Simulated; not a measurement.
# O4B2, a composed functional: a self-consistent calculation at fixed positions

Program: an electronic-structure code (development build), plane waves with its own PAW datasets. The cell is a known structure type with other elements put in, at an estimated volume. It was generated, and needn't be a real material.

## Input

Lengths are in Å, energies in eV and positions fractional. Keys for the starting density, mixing and convergence are left out.

```yaml
crystal:
  lattice:
    - [4.262797, 0.0, 0.0]
    - [0.0, 4.262797, 0.0]
    - [0.0, 0.0, 2.474327]
  atoms:
    - { symbol: O, position: [0.3018, 0.3018, 0.0] }
    - { symbol: O, position: [0.1982, 0.8018, 0.5] }
    - { symbol: O, position: [0.6982, 0.6982, 0.0] }
    - { symbol: O, position: [0.8018, 0.1982, 0.5] }
    - { symbol: B, position: [0.0, 0.0, 0.0] }
    - { symbol: B, position: [0.5, 0.5, 0.5] }
kpoints:
  mp_grid: { grid: [3, 3, 5], shift: [0, 0, 0] }
magnetization:
  spin_polarized: false
scf:
  occupations: { method: gaussian, width: 0.0207 }
hamiltonian:
  pseudopotentials: { kind: paw }
  xc: { exchange: pbesol, correlation: pbesol, exx: { coeff: 0.271 } }
basis:
  ecutwfc: 420
```

## Result

The hybrid ran on the mesh above. Its free energy and density were then corrected to a 4×4×7 mesh, by adding the change that a PBEsol run showed between the two meshes.

- Free energy: -2550.7264 eV per cell, -425.1211 eV per atom (its zero depends on the PAW datasets)
- Valence electrons: 30
- k-points at the start of the run: 9
- Spin: not polarised

Electrons near each atom are the smooth valence density's integral over a sphere (radii in Å: O 0.95, B 1.15). The spheres may overlap, only waves up to 11 Å⁻¹ are summed, and the values aren't ionic charges.

| Atom | Electrons |
|---|---|
| O 1 | 5.62 |
| O 2 | 5.62 |
| O 3 | 5.62 |
| O 4 | 5.62 |
| B 5 | 3.11 |
| B 6 | 3.11 |

Long-wave Fourier components of the smooth valence density, as its integral over the cell times exp(-iG·r), in electrons:

| h k l | d, Å | Re | Im |
|---|---|---|---|
| 1 1 0 | 3.014 | 3.90 | 0.00 |
| 1 -1 0 | 3.014 | 3.90 | 0.00 |
| 0 1 1 | 2.140 | -3.20 | 0.00 |
| 0 1 -1 | 2.140 | -3.20 | 0.00 |
| 1 0 1 | 2.140 | -3.20 | 0.00 |
| 1 0 -1 | 2.140 | -3.20 | 0.00 |
| 0 2 0 | 2.131 | -9.33 | 0.00 |
| 2 0 0 | 2.131 | -9.33 | 0.00 |
| 1 1 1 | 1.913 | -9.91 | 0.00 |
| 1 1 -1 | 1.913 | -9.91 | 0.00 |
| 1 -1 1 | 1.913 | 9.91 | 0.00 |
| 1 -1 -1 | 1.913 | 9.91 | 0.00 |
| 1 2 0 | 1.906 | 6.49 | 0.00 |
| 1 -2 0 | 1.906 | -6.49 | 0.00 |

This state isn't known to be the ground state.
